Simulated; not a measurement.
# Eu3OsC4, PBE: a self-consistent calculation at fixed positions

Program: an electronic-structure code (development build), plane waves with its own PAW datasets. The cell is a known structure type with other elements put in, at an estimated volume. It was generated, and needn't be a real material.

## Input

Lengths are in Å, energies in eV and positions fractional. Keys for the starting density, mixing and convergence are left out.

```yaml
crystal:
  lattice:
    - [0.0, 5.016201, 0.0]
    - [3.725812, 0.0, 0.0]
    - [1.862906, 2.508101, -6.918918]
  atoms:
    - { symbol: Eu, position: [0.5, 0.0, 0.0] }
    - { symbol: Eu, position: [0.19096, 0.19096, 0.61808] }
    - { symbol: Eu, position: [0.80904, 0.80904, 0.38192] }
    - { symbol: Os, position: [0.0, 0.5, 0.0] }
    - { symbol: C, position: [0.53279, 0.37139, 0.25722] }
    - { symbol: C, position: [0.20999, 0.37139, 0.25722] }
    - { symbol: C, position: [0.46721, 0.62861, 0.74278] }
    - { symbol: C, position: [0.79001, 0.62861, 0.74278] }
kpoints:
  mp_grid: { grid: [4, 5, 3], shift: [0.0, 0.0, 0.0] }
magnetization:
  spin_polarized: false
scf:
  occupations: { method: fermi_dirac }
  lower_state_search: "off"
hamiltonian:
  pseudopotentials: { kind: paw }
  xc: pbe
total_charge: -2
basis:
  ecutwfc: 420
```

## Result

- Free energy: -38639.8114 eV per cell, -4829.9764 eV per atom (its zero depends on the PAW datasets)
- Energy extrapolated to zero smearing: -38638.7595 eV per cell
- Valence electrons: 85
- k-points at the start of the run: 31
- Spin: not polarised

Electrons near each atom are the smooth valence density's integral over a sphere (radii in Å: Eu 1.40, Os 1.40, C 1.06). The spheres may overlap, only waves up to 11 Å⁻¹ are summed, and the values aren't ionic charges.

| Atom | Electrons |
|---|---|
| Eu 1 | 15.03 |
| Eu 2 | 15.01 |
| Eu 3 | 15.01 |
| Os 4 | 14.75 |
| C 5 | 3.78 |
| C 6 | 3.78 |
| C 7 | 3.78 |
| C 8 | 3.78 |

Long-wave Fourier components of the smooth valence density, as its integral over the cell times exp(-iG·r), in electrons:

| h k l | d, Å | Re | Im |
|---|---|---|---|
| 0 0 1 | 6.919 | 6.55 | 0.00 |
| 1 0 1 | 4.716 | 4.32 | 0.00 |
| 1 0 0 | 4.716 | 4.32 | 0.00 |
| 0 1 0 | 3.598 | 0.99 | 0.00 |
| 0 1 1 | 3.598 | 0.99 | 0.00 |
| 0 0 2 | 3.459 | 12.4 | 0.00 |
| 1 0 2 | 3.395 | -15.5 | 0.00 |
| 1 0 -1 | 3.395 | -15.5 | 0.00 |
| 1 1 1 | 2.991 | 5.59 | 0.00 |
| 1 -1 0 | 2.991 | 5.59 | 0.00 |
| 0 1 2 | 2.898 | -9.18 | 0.00 |
| 0 1 -1 | 2.898 | -9.18 | 0.00 |
| 1 1 0 | 2.745 | -30.3 | 0.00 |
| 1 1 2 | 2.745 | -30.3 | 0.00 |

This state isn't known to be the ground state.
